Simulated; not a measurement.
# Ru4Ge4Nd2, PBE: a self-consistent calculation at fixed positions

Program: an electronic-structure code (development build), plane waves with its own PAW datasets. The cell matches entry 1540157 of the Crystallography Open Database, at 0.997 times its volume per atom.

## Input

Lengths are in Å, energies in eV and positions fractional. Keys for the starting density, mixing and convergence are left out.

```yaml
crystal:
  lattice:
    - [0.0, 0.0, 9.90681684]
    - [4.26005113, 0.0, 0.0]
    - [0.0, 4.26005113, 0.0]
  atoms:
    - { symbol: Ru, position: [0.25, 0.0, 0.5] }
    - { symbol: Ru, position: [0.75, 0.5, 0.0] }
    - { symbol: Ru, position: [0.25, 0.5, 0.0] }
    - { symbol: Ru, position: [0.75, 0.0, 0.5] }
    - { symbol: Ge, position: [0.38, 0.0, 0.0] }
    - { symbol: Ge, position: [0.88, 0.5, 0.5] }
    - { symbol: Ge, position: [0.12, 0.5, 0.5] }
    - { symbol: Ge, position: [0.62, 0.0, 0.0] }
    - { symbol: Nd, position: [0.0, 0.0, 0.0] }
    - { symbol: Nd, position: [0.5, 0.5, 0.5] }
kpoints:
  mp_grid: { grid: [2, 4, 4], shift: [0.0, 0.0, 0.0] }
magnetization:
  spin_polarized: true
scf:
  occupations: { method: fermi_dirac }
hamiltonian:
  pseudopotentials: { kind: paw }
  xc: pbe
basis:
  ecutwfc: 420
```

## Result

- Free energy: -55362.4768 eV per cell, -5536.2477 eV per atom (its zero depends on the PAW datasets)
- Energy extrapolated to zero smearing: -55362.2906 eV per cell
- Valence electrons: 148
- k-points at the start of the run: 20 (the crystal's symmetry wasn't imposed)
- Spin: collinear
- Total spin moment of the cell: about 6.6 μB

Electrons near each atom are the smooth valence density's integral over a sphere (radii in Å: Ru 1.40, Ge 1.40, Nd 1.40). The spheres may overlap, only waves up to 11 Å⁻¹ are summed, and the values aren't ionic charges. The spin moments are the program's own, from other spheres that don't overlap.

| Atom | Electrons | Spin moment, μB |
|---|---|---|
| Ru 1 | 15.30 | -0.05 |
| Ru 2 | 15.30 | -0.05 |
| Ru 3 | 15.30 | -0.05 |
| Ru 4 | 15.30 | -0.05 |
| Ge 5 | 13.46 | 0.00 |
| Ge 6 | 13.46 | 0.00 |
| Ge 7 | 13.46 | 0.00 |
| Ge 8 | 13.46 | 0.00 |
| Nd 9 | 11.53 | 3.22 |
| Nd 10 | 11.53 | 3.22 |

Long-wave Fourier components of the smooth valence density, as its integral over the cell times exp(-iG·r), in electrons:

| h k l | d, Å | Re | Im |
|---|---|---|---|
| 2 0 0 | 4.953 | -29.4 | 0.00 |
| 1 0 1 | 3.914 | -14.8 | 0.00 |
| 1 0 -1 | 3.914 | -14.8 | 0.00 |
| 1 1 0 | 3.914 | -14.8 | 0.00 |
| 1 -1 0 | 3.914 | -14.8 | 0.00 |
| 0 1 1 | 3.012 | 13.1 | 0.00 |
| 0 1 -1 | 3.012 | 13.1 | 0.00 |
| 3 0 1 | 2.610 | 33.4 | 0.00 |
| 3 0 -1 | 2.610 | 33.4 | 0.00 |
| 3 1 0 | 2.610 | 33.4 | 0.00 |
| 3 -1 0 | 2.610 | 33.4 | 0.00 |
| 2 1 1 | 2.574 | 45.6 | 0.00 |
| 2 1 -1 | 2.574 | 45.6 | 0.00 |
| 2 -1 1 | 2.574 | 45.6 | 0.00 |

This state isn't known to be the ground state. An open f shell has many self-consistent states, and a run often ends in a higher one.
